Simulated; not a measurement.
# Ge8Li8, r2SCAN: a self-consistent calculation at fixed positions

Program: an electronic-structure code (development build), plane waves with its own PAW datasets. The cell is a slab in vacuum. It was generated, and needn't be a real material.

## Input

Lengths are in Å, energies in eV and positions fractional. Keys for the starting density, mixing and convergence are left out.

```yaml
crystal:
  lattice:
    - [7.355968, 0.0, 0.0]
    - [3.3025, -10.378478, 0.0]
    - [0.0, 0.0, 19.87665342]
  atoms:
    - { symbol: Ge, position: [0.241683, 0.181235, 0.51110528] }
    - { symbol: Ge, position: [0.511468, 0.973395, 0.47681292] }
    - { symbol: Ge, position: [0.446795, 0.800128, 0.51875748] }
    - { symbol: Ge, position: [0.118786, 0.788125, 0.47880513] }
    - { symbol: Ge, position: [0.896453, 0.193331, 0.4825436] }
    - { symbol: Ge, position: [0.63636, 0.407557, 0.52716859] }
    - { symbol: Ge, position: [0.731302, 0.604035, 0.46998097] }
    - { symbol: Ge, position: [0.995547, 0.599508, 0.52817404] }
    - { symbol: Li, position: [0.337308, 0.394504, 0.57236262] }
    - { symbol: Li, position: [0.648993, 0.14835, 0.56626621] }
    - { symbol: Li, position: [0.346979, 0.544052, 0.44929291] }
    - { symbol: Li, position: [0.033979, 0.011319, 0.55484516] }
    - { symbol: Li, position: [0.795032, 0.01536, 0.43596378] }
    - { symbol: Li, position: [0.491948, 0.221394, 0.42763738] }
    - { symbol: Li, position: [0.779866, 0.845863, 0.54898128] }
    - { symbol: Li, position: [0.036153, 0.385528, 0.44870285] }
kpoints:
  mp_grid: { grid: [3, 2, 1], shift: [0.0, 0.5, 0.0] }
magnetization:
  spin_polarized: false
scf:
  occupations: { method: fermi_dirac }
  lower_state_search: "off"
hamiltonian:
  pseudopotentials: { kind: paw }
  xc: r2scan
efield:
  axis: 3
  dipole_correction: true
  amplitude: -0.157
basis:
  ecutwfc: 500
```

## Result

- Free energy: -36061.1254 eV per cell, -2253.8203 eV per atom (its zero depends on the PAW datasets)
- Energy extrapolated to zero smearing: -36061.0192 eV per cell
- Valence electrons: 136
- k-points at the start of the run: 3
- Spin: not polarised

Electrons near each atom are the smooth valence density's integral over a sphere (radii in Å: Ge 1.40, Li 1.40). The spheres may overlap, only waves up to 11 Å⁻¹ are summed, and the values aren't ionic charges.

| Atom | Electrons |
|---|---|
| Ge 1 | 12.86 |
| Ge 2 | 13.07 |
| Ge 3 | 12.95 |
| Ge 4 | 12.77 |
| Ge 5 | 12.94 |
| Ge 6 | 12.78 |
| Ge 7 | 12.93 |
| Ge 8 | 12.96 |
| Li 9 | 2.55 |
| Li 10 | 2.51 |
| Li 11 | 2.47 |
| Li 12 | 2.62 |
| Li 13 | 2.76 |
| Li 14 | 2.48 |
| Li 15 | 2.70 |
| Li 16 | 2.59 |

Long-wave Fourier components of the smooth valence density, as its integral over the cell times exp(-iG·r), in electrons:

| h k l | d, Å | Re | Im |
|---|---|---|---|
| 0 0 1 | 19.877 | -132 | -0.42 |
| 0 1 0 | 10.379 | 0.40 | 6.14 |
| 0 0 2 | 9.938 | 120 | 0.88 |
| 0 1 1 | 9.200 | 0.36 | -9.02 |
| 0 1 -1 | 9.200 | -1.40 | -3.69 |
| 0 1 2 | 7.178 | -0.82 | 11.9 |
| 0 1 -2 | 7.178 | 2.54 | 1.80 |
| 1 0 0 | 7.010 | -2.27 | 7.32 |
| 1 1 0 | 6.852 | -5.96 | -16.1 |
| 0 0 3 | 6.626 | -102 | -1.36 |
| 1 0 1 | 6.611 | 3.58 | -7.39 |
| 1 0 -1 | 6.611 | 0.44 | -6.35 |
| 1 1 1 | 6.478 | 4.78 | 16.9 |
| 1 1 -1 | 6.478 | 6.99 | 16.2 |

This state isn't known to be the ground state.
